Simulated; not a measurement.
# Bi2O6Mg2, PBE with spin-orbit coupling: a self-consistent calculation at fixed positions

Program: an electronic-structure code (development build), plane waves with its own PAW datasets. The cell is a known structure type with other elements put in, at an estimated volume. It was generated, and needn't be a real material.

## Input

Lengths are in Å, energies in eV and positions fractional. Keys for the starting density, mixing and convergence are left out.

```yaml
crystal:
  lattice:
    - [2.674131, 4.631726, 0.0]
    - [-2.674131, 4.631726, 0.0]
    - [0.0, -3.087817, 4.441861]
  atoms:
    - { symbol: Bi, position: [0.0, 0.0, 0.0] }
    - { symbol: Bi, position: [0.5, 0.5, 0.5] }
    - { symbol: O, position: [0.4907, 0.4354, 0.8743] }
    - { symbol: O, position: [0.9482, 0.4907, 0.8743] }
    - { symbol: O, position: [0.4354, 0.9482, 0.8743] }
    - { symbol: O, position: [0.4482, 0.9354, 0.3743] }
    - { symbol: O, position: [0.9354, 0.9907, 0.3743] }
    - { symbol: O, position: [0.9907, 0.4482, 0.3743] }
    - { symbol: Mg, position: [0.2222, 0.2222, 0.6666] }
    - { symbol: Mg, position: [0.7222, 0.7222, 0.1666] }
kpoints:
  mp_grid: { grid: [4, 4, 4], shift: [0.0, 0.0, 0.0] }
magnetization:
  noncollinear: true
  spin_orbit: true
scf:
  occupations: { method: fermi_dirac }
hamiltonian:
  pseudopotentials: { kind: paw_fr }
  xc: pbe
basis:
  ecutwfc: 420
```

## Result

- Free energy: -32126.0091 eV per cell, -3212.6009 eV per atom (its zero depends on the PAW datasets)
- Energy extrapolated to zero smearing: -32125.9073 eV per cell
- Valence electrons: 86
- k-points at the start of the run: 13
- Spin: spinor wavefunctions, with every site's spin moment under 0.01 μB

Electrons near each atom are the smooth valence density's integral over a sphere (radii in Å: Bi 1.40, O 0.95, Mg 1.40). The spheres may overlap, only waves up to 11 Å⁻¹ are summed, and the values aren't ionic charges.

| Atom | Electrons |
|---|---|
| Bi 1 | 12.71 |
| Bi 2 | 12.71 |
| O 3 | 5.69 |
| O 4 | 5.69 |
| O 5 | 5.69 |
| O 6 | 5.69 |
| O 7 | 5.69 |
| O 8 | 5.69 |
| Mg 9 | 11.20 |
| Mg 10 | 11.20 |

Long-wave Fourier components of the smooth valence density, as its integral over the cell times exp(-iG·r), in electrons:

| h k l | d, Å | Re | Im |
|---|---|---|---|
| 1 1 0 | 3.803 | -3.48 | -11.4 |
| 0 1 -1 | 3.803 | -3.48 | 11.4 |
| 1 0 -1 | 3.803 | -3.48 | 11.4 |
| 0 1 1 | 2.704 | 19.5 | 2.40 |
| 1 0 1 | 2.704 | 19.5 | 2.40 |
| 1 1 -2 | 2.704 | 19.5 | -2.40 |
| 1 2 -1 | 2.674 | 19.0 | 0.00 |
| 1 -1 0 | 2.674 | 19.0 | 0.00 |
| 2 1 -1 | 2.674 | 19.0 | 0.00 |
| 1 2 0 | 2.291 | 3.52 | -3.48 |
| 2 1 0 | 2.291 | -3.52 | 3.48 |
| 1 2 -2 | 2.291 | -3.52 | -3.48 |
| 1 -1 1 | 2.291 | 3.52 | -3.48 |
| 1 -1 -1 | 2.291 | -3.52 | -3.48 |

This state isn't known to be the ground state.
